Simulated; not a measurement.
# Br4Cu4Se4Hg4, PBE: a self-consistent calculation at fixed positions

Program: an electronic-structure code (development build), plane waves with its own PAW datasets. The cell is a slab in vacuum. It was generated, and needn't be a real material.

## Input

Lengths are in Å, energies in eV and positions fractional. Keys for the starting density, mixing and convergence are left out.

```yaml
crystal:
  lattice:
    - [4.217163, 0.0, 0.0]
    - [-0.127684, 9.183556, 0.0]
    - [0.0, 0.0, 21.098309]
  atoms:
    - { symbol: Br, position: [0.984154, 0.459662, 0.203751] }
    - { symbol: Br, position: [0.940547, 0.56657, 0.455675] }
    - { symbol: Cu, position: [0.99555, 0.217962, 0.125909] }
    - { symbol: Cu, position: [0.960869, 0.227329, 0.292151] }
    - { symbol: Cu, position: [0.9548, 0.803239, 0.372675] }
    - { symbol: Cu, position: [0.000573, 0.782913, 0.04014] }
    - { symbol: Br, position: [0.9621, 0.03353, 0.206018] }
    - { symbol: Br, position: [0.941418, 0.00952, 0.456084] }
    - { symbol: Se, position: [0.485826, 0.751291, 0.089917] }
    - { symbol: Se, position: [0.427627, 0.773677, 0.332003] }
    - { symbol: Se, position: [0.439582, 0.260138, 0.330498] }
    - { symbol: Se, position: [0.496463, 0.235775, 0.078731] }
    - { symbol: Hg, position: [0.471262, 0.790859, 0.204321] }
    - { symbol: Hg, position: [0.421673, 0.242939, 0.456081] }
    - { symbol: Hg, position: [0.488069, 0.515714, 0.083194] }
    - { symbol: Hg, position: [0.416693, 0.508911, 0.331235] }
kpoints:
  mp_grid: { grid: [4, 2, 1], shift: [0.5, 0.0, 0.0] }
magnetization:
  spin_polarized: false
scf:
  occupations: { method: fermi_dirac }
  lower_state_search: "off"
hamiltonian:
  pseudopotentials: { kind: paw }
  xc: pbe
basis:
  ecutwfc: 420
```

## Result

- Free energy: -114763.6612 eV per cell, -7172.7288 eV per atom (its zero depends on the PAW datasets)
- Energy extrapolated to zero smearing: -114763.5894 eV per cell
- Valence electrons: 248
- k-points at the start of the run: 4
- Spin: not polarised

Electrons near each atom are the smooth valence density's integral over a sphere (radii in Å: Br 1.40, Cu 1.40, Se 1.40, Hg 1.40). The spheres may overlap, only waves up to 11 Å⁻¹ are summed, and the values aren't ionic charges.

| Atom | Electrons |
|---|---|
| Br 1 | 6.03 |
| Br 2 | 5.95 |
| Cu 3 | 18.57 |
| Cu 4 | 18.60 |
| Cu 5 | 18.56 |
| Cu 6 | 18.30 |
| Br 7 | 6.12 |
| Br 8 | 5.99 |
| Se 9 | 15.55 |
| Se 10 | 15.23 |
| Se 11 | 15.40 |
| Se 12 | 15.06 |
| Hg 13 | 18.56 |
| Hg 14 | 18.39 |
| Hg 15 | 18.80 |
| Hg 16 | 18.73 |

Long-wave Fourier components of the smooth valence density, as the integral over the cell of the density times exp(-iG·r), in electrons:

| h k l | d, Å | Re | Im |
|---|---|---|---|
| 0 0 1 | 21.098 | 9.85 | -162 |
| 0 0 2 | 10.549 | -1.64 | -0.97 |
| 0 1 0 | 9.184 | -12.6 | 0.51 |
| 0 1 1 | 8.420 | -5.75 | 26.2 |
| 0 1 -1 | 8.420 | -4.17 | 9.33 |
| 0 0 3 | 7.033 | 30.0 | -72.4 |
| 0 1 2 | 6.927 | -0.45 | 3.36 |
| 0 1 -2 | 6.927 | -2.53 | 3.12 |
| 0 1 3 | 5.584 | -9.22 | 32.0 |
| 0 1 -3 | 5.584 | -18.3 | 11.6 |
| 0 0 4 | 5.275 | -36.0 | -58.5 |
| 0 2 0 | 4.592 | -93.8 | 6.88 |
| 0 1 4 | 4.574 | 12.1 | 20.7 |
| 0 1 -4 | 4.574 | 9.19 | -29.7 |

This state isn't known to be the ground state.
